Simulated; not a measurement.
# O4CaGeLi2, a composed functional: a self-consistent calculation at fixed positions

Program: an electronic-structure code (development build), plane waves with its own PAW datasets. The cell is strained, with displaced atoms. It was generated, and needn't be a real material.

## Input

Lengths are in Å, energies in eV and positions fractional. Keys for the starting density, mixing and convergence are left out.

```yaml
crystal:
  lattice:
    - [-2.550449, 2.546064, 3.348716]
    - [2.55883, -2.524723, 3.338613]
    - [2.497474, 2.471748, -3.332079]
  atoms:
    - { symbol: O, position: [0.362529, 0.361389, 0.418766] }
    - { symbol: O, position: [0.634606, 0.01616, 0.957285] }
    - { symbol: O, position: [0.92962, 0.903027, 0.565869] }
    - { symbol: O, position: [0.080358, 0.645735, 0.010413] }
    - { symbol: Ca, position: [0.510807, 0.511547, 0.010354] }
    - { symbol: Ge, position: [0.032896, 0.006527, 0.031255] }
    - { symbol: Li, position: [0.755271, 0.263251, 0.515863] }
    - { symbol: Li, position: [0.213072, 0.733986, 0.449905] }
kpoints:
  mp_grid: { grid: [5, 5, 5], shift: [0.5, 0.0, 0.5] }
magnetization:
  spin_polarized: false
scf:
  occupations: { method: fermi_dirac, width: 0.1381 }
  lower_state_search: "off"
hamiltonian:
  pseudopotentials: { kind: paw }
  xc:
    exchange: { pbe: { weight: 1.0, kappa: 1.134, mu: 0.1953 } }
    correlation: lda
basis:
  ecutwfc: 420
```

## Result

- Free energy: -8874.5333 eV per cell, -1109.3167 eV per atom (its zero depends on the PAW datasets)
- Energy extrapolated to zero smearing: -8874.5333 eV per cell
- Valence electrons: 54
- k-points at the start of the run: 63
- Spin: not polarised

Electrons near each atom are the smooth valence density's integral over a sphere (radii in Å: O 0.95, Ca 1.40, Ge 1.40, Li 1.40). The spheres may overlap, only waves up to 11 Å⁻¹ are summed, and the values aren't ionic charges.

| Atom | Electrons |
|---|---|
| O 1 | 5.86 |
| O 2 | 5.75 |
| O 3 | 5.79 |
| O 4 | 5.86 |
| Ca 5 | 8.68 |
| Ge 6 | 14.84 |
| Li 7 | 3.62 |
| Li 8 | 4.53 |

Long-wave Fourier components of the smooth valence density, as the integral over the cell of the density times exp(-iG·r), in electrons:

| h k l | d, Å | Re | Im |
|---|---|---|---|
| 0 1 0 | 4.038 | 6.53 | 2.76 |
| 1 0 -1 | 4.028 | 8.16 | 0.25 |
| 1 0 0 | 4.026 | 6.73 | -2.04 |
| 0 1 -1 | 4.000 | 6.90 | 1.14 |
| 1 -1 0 | 3.599 | 14.3 | -1.51 |
| 0 0 1 | 3.524 | 13.3 | -2.28 |
| 1 1 -1 | 3.344 | 7.22 | -1.06 |
| 1 -1 -1 | 2.528 | 3.70 | 3.11 |
| 1 -1 1 | 2.509 | 1.90 | -1.92 |
| 2 0 -1 | 2.453 | 14.8 | -16.2 |
| 0 2 -1 | 2.446 | 18.2 | -13.0 |
| 1 1 0 | 2.433 | 14.6 | 12.0 |
| 1 1 -2 | 2.418 | 16.6 | 14.6 |
| 2 -1 -1 | 2.156 | -0.29 | -5.55 |

This state isn't known to be the ground state.
